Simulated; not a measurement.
# Sn2Li2Mg2Pd2, a composed functional: a self-consistent calculation at fixed positions

Program: an electronic-structure code (development build), plane waves with its own PAW datasets. The cell is disordered. It was generated, and needn't be a real material.

## Input

Lengths are in Å, energies in eV and positions fractional. Keys for the starting density, mixing and convergence are left out.

```yaml
crystal:
  lattice:
    - [4.760041, -1.067602, 0.441671]
    - [-0.229225, 5.076832, -1.331066]
    - [0.353508, 0.624929, 5.699517]
  atoms:
    - { symbol: Sn, position: [0.380375, 0.568888, 0.826769] }
    - { symbol: Sn, position: [0.907661, 0.577774, 0.660196] }
    - { symbol: Li, position: [0.728056, 0.065588, 0.595146] }
    - { symbol: Li, position: [0.210033, 0.064068, 0.706739] }
    - { symbol: Mg, position: [0.372189, 0.691006, 0.355709] }
    - { symbol: Mg, position: [0.770623, 0.963187, 0.031569] }
    - { symbol: Pd, position: [0.909497, 0.49162, 0.120355] }
    - { symbol: Pd, position: [0.343599, 0.170766, 0.27367] }
kpoints:
  mp_grid: { grid: [4, 4, 3], shift: [0.5, 0.5, 0.5] }
magnetization:
  spin_polarized: false
scf:
  occupations: { method: fermi_dirac }
  lower_state_search: "off"
hamiltonian:
  pseudopotentials: { kind: paw }
  xc: { exchange: r2scan, correlation: pbesol }
basis:
  ecutwfc: 500
```

## Result

- Free energy: -30350.3814 eV per cell, -3793.7977 eV per atom (its zero depends on the PAW datasets)
- Energy extrapolated to zero smearing: -30350.3386 eV per cell
- Valence electrons: 90
- k-points at the start of the run: 24
- Spin: not polarised

Electrons near each atom are the smooth valence density's integral over a sphere (radii in Å: Sn 1.40, Li 1.40, Mg 1.40, Pd 1.40). The spheres may overlap, only waves up to 11 Å⁻¹ are summed, and the values aren't ionic charges.

| Atom | Electrons |
|---|---|
| Sn 1 | 12.56 |
| Sn 2 | 12.57 |
| Li 3 | 2.81 |
| Li 4 | 2.99 |
| Mg 5 | 9.18 |
| Mg 6 | 9.13 |
| Pd 7 | 17.34 |
| Pd 8 | 17.24 |

Long-wave Fourier components of the smooth valence density, as the integral over the cell of the density times exp(-iG·r), in electrons:

| h k l | d, Å | Re | Im |
|---|---|---|---|
| 0 0 1 | 5.658 | 8.78 | -11.2 |
| 0 1 0 | 5.013 | -18.4 | 3.75 |
| 1 0 0 | 4.689 | 0.96 | -3.59 |
| 0 1 -1 | 3.998 | 9.50 | 7.80 |
| 1 -1 0 | 3.985 | -7.11 | -4.08 |
| 1 0 1 | 3.779 | -0.68 | 15.6 |
| 1 -1 1 | 3.557 | -9.34 | 11.0 |
| 0 1 1 | 3.547 | -15.1 | -9.22 |
| 1 0 -1 | 3.463 | 12.7 | 6.21 |
| 1 1 0 | 3.049 | -15.8 | 0.29 |
| 1 -1 -1 | 3.024 | 8.13 | 2.92 |
| 0 0 2 | 2.829 | -13.9 | -7.09 |
| 1 1 -1 | 2.701 | 2.38 | -7.81 |
| 1 1 1 | 2.667 | -7.14 | 15.6 |

This state isn't known to be the ground state.
